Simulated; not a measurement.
# S4I4Nb2, PBE: a self-consistent calculation at fixed positions

Program: an electronic-structure code (development build), plane waves with its own PAW datasets. The cell is a known structure type with other elements put in, then strained and with its atoms displaced. It was generated, and needn't be a real material.

## Input

Lengths are in Å, energies in eV and positions fractional. Keys for the starting density, mixing and convergence are left out.

```yaml
crystal:
  lattice:
    - [-0.735391, -0.06208, 6.737734]
    - [-0.27799, -5.999095, 3.434866]
    - [6.489784, -0.132773, 3.457895]
  atoms:
    - { symbol: S, position: [0.91002, 0.996202, 0.32538] }
    - { symbol: S, position: [0.145912, 0.995009, 0.688213] }
    - { symbol: I, position: [0.404881, 0.610627, 0.231614] }
    - { symbol: I, position: [0.982825, 0.545847, 0.793474] }
    - { symbol: I, position: [0.6141, 0.37213, 0.753271] }
    - { symbol: I, position: [0.013424, 0.422703, 0.250744] }
    - { symbol: Nb, position: [0.179038, 0.722418, 0.94727] }
    - { symbol: Nb, position: [0.84356, 0.243995, 0.005853] }
    - { symbol: S, position: [0.651154, 0.973217, 0.175774] }
    - { symbol: S, position: [0.326524, 0.995665, 0.86058] }
kpoints:
  mp_grid: { grid: [3, 3, 3], shift: [0.0, 0.5, 0.5] }
magnetization:
  spin_polarized: false
scf:
  occupations: { method: fermi_dirac }
  lower_state_search: "off"
hamiltonian:
  pseudopotentials: { kind: paw }
  xc: pbe
basis:
  ecutwfc: 420
```

## Result

- Free energy: -42766.6118 eV per cell, -4276.6612 eV per atom (its zero depends on the PAW datasets)
- Energy extrapolated to zero smearing: -42766.5533 eV per cell
- Valence electrons: 118
- k-points at the start of the run: 14
- Spin: not polarised

Electrons near each atom are the smooth valence density's integral over a sphere (radii in Å: S 1.32, I 1.40, Nb 1.40). The spheres may overlap, only waves up to 11 Å⁻¹ are summed, and the values aren't ionic charges.

| Atom | Electrons |
|---|---|
| S 1 | 5.10 |
| S 2 | 5.50 |
| I 3 | 15.13 |
| I 4 | 15.21 |
| I 5 | 15.22 |
| I 6 | 15.06 |
| Nb 7 | 11.36 |
| Nb 8 | 11.31 |
| S 9 | 5.06 |
| S 10 | 5.44 |

Long-wave Fourier components of the smooth valence density, as the integral over the cell of the density times exp(-iG·r), in electrons:

| h k l | d, Å | Re | Im |
|---|---|---|---|
| 0 0 1 | 6.824 | 29.1 | 2.17 |
| 0 1 0 | 5.965 | -30.4 | -2.78 |
| 1 1 0 | 5.578 | 19.9 | -4.44 |
| 1 0 0 | 5.553 | 18.0 | -0.51 |
| 1 1 1 | 5.305 | 8.25 | 2.59 |
| 1 0 1 | 5.172 | 2.11 | 0.35 |
| 0 1 1 | 4.564 | 0.34 | 0.98 |
| 0 1 -1 | 4.422 | -9.92 | 1.97 |
| 1 0 -1 | 3.768 | 10.7 | -2.25 |
| 1 1 -1 | 3.735 | 9.66 | -2.32 |
| 1 1 2 | 3.495 | 5.08 | -1.11 |
| 1 0 2 | 3.424 | 6.13 | 9.69 |
| 0 0 2 | 3.412 | -35.6 | 8.94 |
| 2 1 1 | 3.373 | -6.83 | -0.81 |

This state isn't known to be the ground state.
